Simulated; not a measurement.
# FeAlF5, PBE +U: a self-consistent calculation at fixed positions

Program: an electronic-structure code (development build), plane waves with its own PAW datasets. The cell is strained, with displaced atoms. It was generated, and needn't be a real material.

## Input

Lengths are in Å, energies in eV and positions fractional. Keys for the starting density, mixing and convergence are left out.

```yaml
crystal:
  lattice:
    - [-0.006601, 0.003696, 3.586189]
    - [3.728936, -3.112017, 1.78298]
    - [3.750446, 3.129873, -1.796765]
  atoms:
    - { symbol: Fe, position: [0.991344, 0.999299, 0.001822] }
    - { symbol: Al, position: [0.003958, 0.494067, 0.498826] }
    - { symbol: F, position: [0.984315, 0.747022, 0.743129] }
    - { symbol: F, position: [0.997617, 0.258456, 0.250422] }
    - { symbol: F, position: [0.503943, 0.498398, 0.499352] }
    - { symbol: F, position: [0.712753, 0.791696, 0.212452] }
    - { symbol: F, position: [0.291998, 0.209108, 0.787582] }
kpoints:
  mp_grid: { grid: [6, 4, 4], shift: [0.5, 0.0, 0.0] }
magnetization:
  spin_polarized: true
scf:
  occupations: { method: fermi_dirac, width: 0.0107 }
hamiltonian:
  pseudopotentials: { kind: paw }
  xc: pbe
  hubbard:
    projectors: all-electron-ortho-atomic
    sites: [{ species: Fe, l: d, u_eff: 3.4 }]
basis:
  ecutwfc: 420
```

## Result

- Free energy: -9065.1376 eV per cell, -1295.0197 eV per atom (its zero depends on the PAW datasets)
- Energy extrapolated to zero smearing: -9065.1376 eV per cell
- Valence electrons: 54
- k-points at the start of the run: 48
- Spin: collinear
- Total spin moment of the cell: about 4.0 μB

Electrons near each atom are the smooth valence density's integral over a sphere (radii in Å: Fe 1.40, Al 1.40, F 0.96). The spheres may overlap, only waves up to 11 Å⁻¹ are summed, and the values aren't ionic charges. The spin moments are the program's own, from other spheres that don't overlap.

| Atom | Electrons | Spin moment, μB |
|---|---|---|
| Fe 1 | 15.35 | 3.33 |
| Al 2 | 4.56 | 0.00 |
| F 3 | 6.78 | 0.04 |
| F 4 | 6.80 | 0.04 |
| F 5 | 6.84 | 0.00 |
| F 6 | 6.77 | 0.04 |
| F 7 | 6.78 | 0.04 |

Eigenvalues of the Hubbard occupation matrices (spin up; spin down):

- Fe 1 3d: 0.98 1.00 1.00 1.00 1.00; 0.04 0.04 0.05 0.10 0.99

Long-wave Fourier components of the smooth valence density, as its integral over the cell times exp(-iG·r), in electrons:

| h k l | d, Å | Re | Im |
|---|---|---|---|
| 0 0 1 | 4.805 | 8.47 | -0.19 |
| 0 1 0 | 4.783 | 8.59 | -0.04 |
| 0 1 1 | 3.740 | 19.2 | -0.03 |
| 1 0 -1 | 3.238 | 5.66 | 0.80 |
| 1 1 0 | 3.229 | 4.56 | 0.76 |
| 0 1 -1 | 3.123 | 18.8 | -0.16 |
| 1 0 0 | 3.113 | 14.7 | 1.43 |
| 1 1 -1 | 3.107 | 14.7 | 1.18 |
| 0 0 2 | 2.403 | -3.30 | -0.57 |
| 1 0 -2 | 2.397 | -6.43 | 0.79 |
| 1 -1 -1 | 2.393 | -6.85 | 0.30 |
| 1 1 1 | 2.391 | -6.35 | 0.00 |
| 0 2 0 | 2.391 | -3.07 | 0.57 |
| 1 2 0 | 2.383 | -6.74 | 0.50 |

This state isn't known to be the ground state.
